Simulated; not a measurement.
# NiO2H2, a composed functional: a self-consistent calculation at fixed positions

Program: an electronic-structure code (development build), plane waves with its own PAW datasets. The cell is a known structure type with other elements put in, at an estimated volume. It was generated, and needn't be a real material.

## Input

Lengths are in Å, energies in eV and positions fractional. Keys for the starting density, mixing and convergence are left out.

```yaml
crystal:
  lattice:
    - [3.22066, 0.0, 0.0]
    - [-1.61033, 2.789177, 0.0]
    - [0.0, 0.0, 4.70362]
  atoms:
    - { symbol: Ni, position: [0.0, 0.0, 0.0] }
    - { symbol: O, position: [0.3333, 0.6667, 0.2246] }
    - { symbol: O, position: [0.6667, 0.3333, 0.7754] }
    - { symbol: H, position: [0.3333, 0.6667, 0.429] }
    - { symbol: H, position: [0.6667, 0.3333, 0.571] }
kpoints:
  mp_grid: { grid: [6, 6, 4], shift: [0.0, 0.0, 0.5] }
magnetization:
  spin_polarized: false
scf:
  occupations: { method: fermi_dirac }
  lower_state_search: "off"
hamiltonian:
  pseudopotentials: { kind: paw }
  xc: { exchange: { pbe: 0.16, slater: 0.84 }, correlation: pbe }
basis:
  ecutwfc: 420
```

## Result

- Free energy: -6887.9849 eV per cell, -1377.5970 eV per atom (its zero depends on the PAW datasets)
- Energy extrapolated to zero smearing: -6887.9053 eV per cell
- Valence electrons: 32
- k-points at the start of the run: 42
- Spin: not polarised

Electrons near each atom are the smooth valence density's integral over a sphere (radii in Å: Ni 1.38, O 0.95, H 0.66). The spheres may overlap, only waves up to 11 Å⁻¹ are summed, and the values aren't ionic charges.

| Atom | Electrons |
|---|---|
| Ni 1 | 17.40 |
| O 2 | 5.74 |
| O 3 | 5.74 |
| H 4 | 1.05 |
| H 5 | 1.05 |

Long-wave Fourier components of the smooth valence density, as its integral over the cell times exp(-iG·r), in electrons:

| h k l | d, Å | Re | Im |
|---|---|---|---|
| 0 0 1 | 4.704 | 16.2 | 0.00 |
| 1 0 0 | 2.789 | 8.38 | 0.00 |
| 0 1 0 | 2.789 | 8.38 | 0.00 |
| 1 -1 0 | 2.789 | 8.37 | 0.00 |
| 1 0 1 | 2.399 | 5.11 | 0.00 |
| 1 0 -1 | 2.399 | 18.3 | 0.00 |
| 0 1 1 | 2.399 | 18.3 | 0.00 |
| 0 1 -1 | 2.399 | 5.11 | 0.00 |
| 1 -1 1 | 2.399 | 18.3 | 0.00 |
| 1 -1 -1 | 2.399 | 5.11 | 0.00 |
| 0 0 2 | 2.352 | 5.27 | 0.00 |
| 1 0 2 | 1.798 | 10.9 | 0.00 |
| 1 0 -2 | 1.798 | 12.7 | 0.00 |
| 0 1 2 | 1.798 | 12.7 | 0.00 |

This state isn't known to be the ground state.
